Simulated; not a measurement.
# Si2Hg2, PBE: a self-consistent calculation at fixed positions

Program: an electronic-structure code (development build), plane waves with its own PAW datasets. The cell is disordered. It was generated, and needn't be a real material.

## Input

Lengths are in Å, energies in eV and positions fractional. Keys for the starting density, mixing and convergence are left out.

```yaml
crystal:
  lattice:
    - [4.170729, -0.064315, 0.415419]
    - [-0.826884, 4.040785, -0.350759]
    - [0.259029, -0.539543, 3.834936]
  atoms:
    - { symbol: Si, position: [0.263235, 0.528154, 0.387392] }
    - { symbol: Si, position: [0.767032, 0.72913, 0.630117] }
    - { symbol: Hg, position: [0.7341, 0.135216, 0.224108] }
    - { symbol: Hg, position: [0.296163, 0.122083, 0.793391] }
kpoints:
  mp_grid: { grid: [5, 5, 5], shift: [0.5, 0.0, 0.0] }
magnetization:
  spin_polarized: false
scf:
  occupations: { method: fermi_dirac }
  lower_state_search: "off"
hamiltonian:
  pseudopotentials: { kind: paw }
  xc: pbe
basis:
  ecutwfc: 420
```

## Result

- Free energy: -28893.3975 eV per cell, -7223.3494 eV per atom (its zero depends on the PAW datasets)
- Energy extrapolated to zero smearing: -28893.3740 eV per cell
- Valence electrons: 48
- k-points at the start of the run: 63
- Spin: not polarised

Electrons near each atom are the smooth valence density's integral over a sphere (radii in Å: Si 1.40, Hg 1.40). The spheres may overlap, only waves up to 11 Å⁻¹ are summed, and the values aren't ionic charges.

| Atom | Electrons |
|---|---|
| Si 1 | 3.78 |
| Si 2 | 3.78 |
| Hg 3 | 19.11 |
| Hg 4 | 19.11 |

Long-wave Fourier components of the smooth valence density, as its integral over the cell times exp(-iG·r), in electrons:

| h k l | d, Å | Re | Im |
|---|---|---|---|
| 1 0 0 | 4.057 | -5.79 | 0.55 |
| 0 1 0 | 3.951 | 18.5 | -19.4 |
| 0 0 1 | 3.747 | 3.72 | -0.20 |
| 1 -1 0 | 3.147 | -3.49 | -3.02 |
| 0 1 -1 | 3.046 | 6.33 | -5.93 |
| 1 0 1 | 2.935 | 20.8 | -3.14 |
| 1 -1 1 | 2.787 | 16.7 | 13.0 |
| 1 0 -1 | 2.600 | -20.9 | 0.84 |
| 1 1 0 | 2.594 | -2.52 | 3.20 |
| 0 1 1 | 2.479 | 2.52 | -2.94 |
| 1 1 -1 | 2.191 | -11.7 | 13.3 |
| 1 -1 -1 | 2.154 | -12.6 | -12.2 |
| 1 1 1 | 2.079 | 8.86 | -12.6 |
| 2 0 0 | 2.029 | -14.4 | 2.76 |

This state isn't known to be the ground state.
